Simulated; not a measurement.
# Li2Eu2Si2Se8, PBE: a self-consistent calculation at fixed positions

Program: an electronic-structure code (development build), plane waves with its own PAW datasets. The cell is a known structure type with other elements put in, then strained and with its atoms displaced. It was generated, and needn't be a real material.

## Input

Lengths are in Å, energies in eV and positions fractional. Keys for the starting density, mixing and convergence are left out.

```yaml
crystal:
  lattice:
    - [-10.632039, -0.222375, -0.066537]
    - [-0.089214, -5.2816, 3.260864]
    - [0.130125, 5.319121, 3.321055]
  atoms:
    - { symbol: Li, position: [0.504603, 0.617518, 0.646425] }
    - { symbol: Li, position: [0.999064, 0.583149, 0.587031] }
    - { symbol: Eu, position: [0.504644, 0.072994, 0.100893] }
    - { symbol: Eu, position: [0.013771, 0.098569, 0.130221] }
    - { symbol: Si, position: [0.247156, 0.389478, 0.836713] }
    - { symbol: Si, position: [0.74005, 0.84797, 0.411221] }
    - { symbol: Se, position: [0.755137, 0.904495, 0.780694] }
    - { symbol: Se, position: [0.251198, 0.820776, 0.924528] }
    - { symbol: Se, position: [0.244299, 0.387247, 0.215025] }
    - { symbol: Se, position: [0.742981, 0.215001, 0.416171] }
    - { symbol: Se, position: [0.571595, 0.641373, 0.204814] }
    - { symbol: Se, position: [0.432331, 0.243619, 0.645741] }
    - { symbol: Se, position: [0.936097, 0.67706, 0.205057] }
    - { symbol: Se, position: [0.084423, 0.274076, 0.681411] }
kpoints:
  mp_grid: { grid: [2, 3, 3], shift: [0.0, 0.0, 0.0] }
magnetization:
  spin_polarized: false
scf:
  occupations: { method: fermi_dirac }
  lower_state_search: "off"
hamiltonian:
  pseudopotentials: { kind: paw }
  xc: pbe
basis:
  ecutwfc: 420
```

## Result

- Free energy: -62964.9027 eV per cell, -4497.4930 eV per atom (its zero depends on the PAW datasets)
- Energy extrapolated to zero smearing: -62963.9911 eV per cell
- Valence electrons: 176
- k-points at the start of the run: 10
- Spin: not polarised

Electrons near each atom are the smooth valence density's integral over a sphere (radii in Å: Li 1.40, Eu 1.40, Si 1.40, Se 1.40). The spheres may overlap, only waves up to 11 Å⁻¹ are summed, and the values aren't ionic charges.

| Atom | Electrons |
|---|---|
| Li 1 | 2.48 |
| Li 2 | 2.58 |
| Eu 3 | 14.62 |
| Eu 4 | 14.61 |
| Si 5 | 4.04 |
| Si 6 | 3.75 |
| Se 7 | 15.12 |
| Se 8 | 14.99 |
| Se 9 | 14.99 |
| Se 10 | 15.08 |
| Se 11 | 15.09 |
| Se 12 | 15.07 |
| Se 13 | 14.98 |
| Se 14 | 15.40 |

Long-wave Fourier components of the smooth valence density, as its integral over the cell times exp(-iG·r), in electrons:

| h k l | d, Å | Re | Im |
|---|---|---|---|
| 1 0 0 | 10.625 | -0.41 | -2.26 |
| 0 0 1 | 5.618 | 15.7 | -18.0 |
| 0 1 0 | 5.563 | 12.6 | -17.6 |
| 2 0 0 | 5.312 | 4.88 | -7.36 |
| 0 1 -1 | 5.297 | 8.33 | 13.0 |
| 1 0 -1 | 5.034 | -9.33 | -17.2 |
| 1 1 0 | 4.952 | -18.6 | 16.6 |
| 1 -1 0 | 4.905 | 14.9 | 15.2 |
| 1 0 1 | 4.901 | 11.8 | -20.0 |
| 1 1 -1 | 4.821 | 4.45 | -3.91 |
| 1 -1 1 | 4.664 | -5.20 | -4.80 |
| 2 0 -1 | 3.924 | 8.64 | 14.5 |
| 2 1 0 | 3.864 | -7.18 | -4.97 |
| 2 1 -1 | 3.831 | -26.8 | 7.79 |

This state isn't known to be the ground state.
